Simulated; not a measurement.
# V2Mn2Li2O8, PBE: a self-consistent calculation at fixed positions

Program: an electronic-structure code (development build), plane waves with its own PAW datasets. The cell is a known structure type with other elements put in, at an estimated volume. It was generated, and needn't be a real material.

## Input

Lengths are in Å, energies in eV and positions fractional. Keys for the starting density, mixing and convergence are left out.

```yaml
crystal:
  lattice:
    - [0.0, 5.88188592, 0.0]
    - [5.72193133, 0.0, 0.0]
    - [2.86096566, 2.94094346, -4.42913138]
  atoms:
    - { symbol: V, position: [0.637, 0.387, 0.226], spin: 2.0 }
    - { symbol: V, position: [0.363, 0.613, 0.774], spin: -2.0 }
    - { symbol: Mn, position: [0.0, 0.0, 0.0], spin: 4.5 }
    - { symbol: Mn, position: [0.5, 0.0, 0.0], spin: -4.5 }
    - { symbol: Li, position: [0.0, 0.0, 0.5] }
    - { symbol: Li, position: [0.0, 0.5, 0.5] }
    - { symbol: O, position: [0.285, 0.275, 0.45] }
    - { symbol: O, position: [0.765, 0.275, 0.45] }
    - { symbol: O, position: [0.715, 0.725, 0.55] }
    - { symbol: O, position: [0.235, 0.725, 0.55] }
    - { symbol: O, position: [0.25, 0.23, 0.0] }
    - { symbol: O, position: [0.25, 0.77, 0.0] }
    - { symbol: O, position: [0.75, 0.23, 0.0] }
    - { symbol: O, position: [0.75, 0.77, 0.0] }
kpoints:
  mp_grid: { grid: [4, 4, 4], shift: [0.0, 0.0, 0.5] }
magnetization:
  spin_polarized: true
scf:
  occupations: { method: gaussian, width: 0.0457 }
hamiltonian:
  pseudopotentials: { kind: paw }
  xc: pbe
basis:
  ecutwfc: 420
```

## Result

- Free energy: -18580.4933 eV per cell, -1327.1781 eV per atom (its zero depends on the PAW datasets)
- Energy extrapolated to zero smearing: -18580.4912 eV per cell
- Valence electrons: 110
- k-points at the start of the run: 32 (the crystal's symmetry wasn't imposed)
- Spin: collinear
- Total spin moment of the cell: about -0.1 μB

Electrons near each atom are the smooth valence density's integral over a sphere (radii in Å: V 1.40, Mn 1.40, Li 1.40, O 0.95). The spheres may overlap, only waves up to 11 Å⁻¹ are summed, and the values aren't ionic charges. The spin moments are the program's own, from other spheres that don't overlap.

| Atom | Electrons | Spin moment, μB |
|---|---|---|
| V 1 | 13.98 | -0.01 |
| V 2 | 13.98 | -0.01 |
| Mn 3 | 14.72 | 3.60 |
| Mn 4 | 14.72 | -3.60 |
| Li 5 | 3.19 | 0.00 |
| Li 6 | 3.19 | 0.00 |
| O 7 | 5.68 | -0.01 |
| O 8 | 5.68 | 0.01 |
| O 9 | 5.68 | -0.01 |
| O 10 | 5.68 | 0.01 |
| O 11 | 5.76 | 0.00 |
| O 12 | 5.76 | 0.00 |
| O 13 | 5.76 | 0.00 |
| O 14 | 5.76 | 0.00 |

Long-wave Fourier components of the smooth valence density, as its integral over the cell times exp(-iG·r), in electrons:

| h k l | d, Å | Re | Im |
|---|---|---|---|
| 1 0 1 | 4.900 | 10.4 | 0.00 |
| 1 0 0 | 4.900 | -10.4 | 0.00 |
| 0 1 0 | 4.806 | 8.61 | 0.00 |
| 0 1 1 | 4.806 | 8.61 | 0.00 |
| 0 0 1 | 4.429 | 24.0 | 0.00 |
| 1 -1 1 | 3.009 | -16.5 | 0.00 |
| 1 1 2 | 3.009 | -16.5 | 0.00 |
| 1 1 0 | 3.009 | 16.5 | 0.00 |
| 1 -1 -1 | 3.009 | 16.5 | 0.00 |
| 2 0 1 | 2.941 | 0.43 | 0.00 |
| 0 2 1 | 2.861 | 32.6 | 0.00 |
| 1 0 2 | 2.639 | 15.2 | 0.00 |
| 1 0 -1 | 2.639 | -15.2 | 0.00 |
| 0 1 -1 | 2.624 | 36.4 | 0.00 |

This state isn't known to be the ground state.
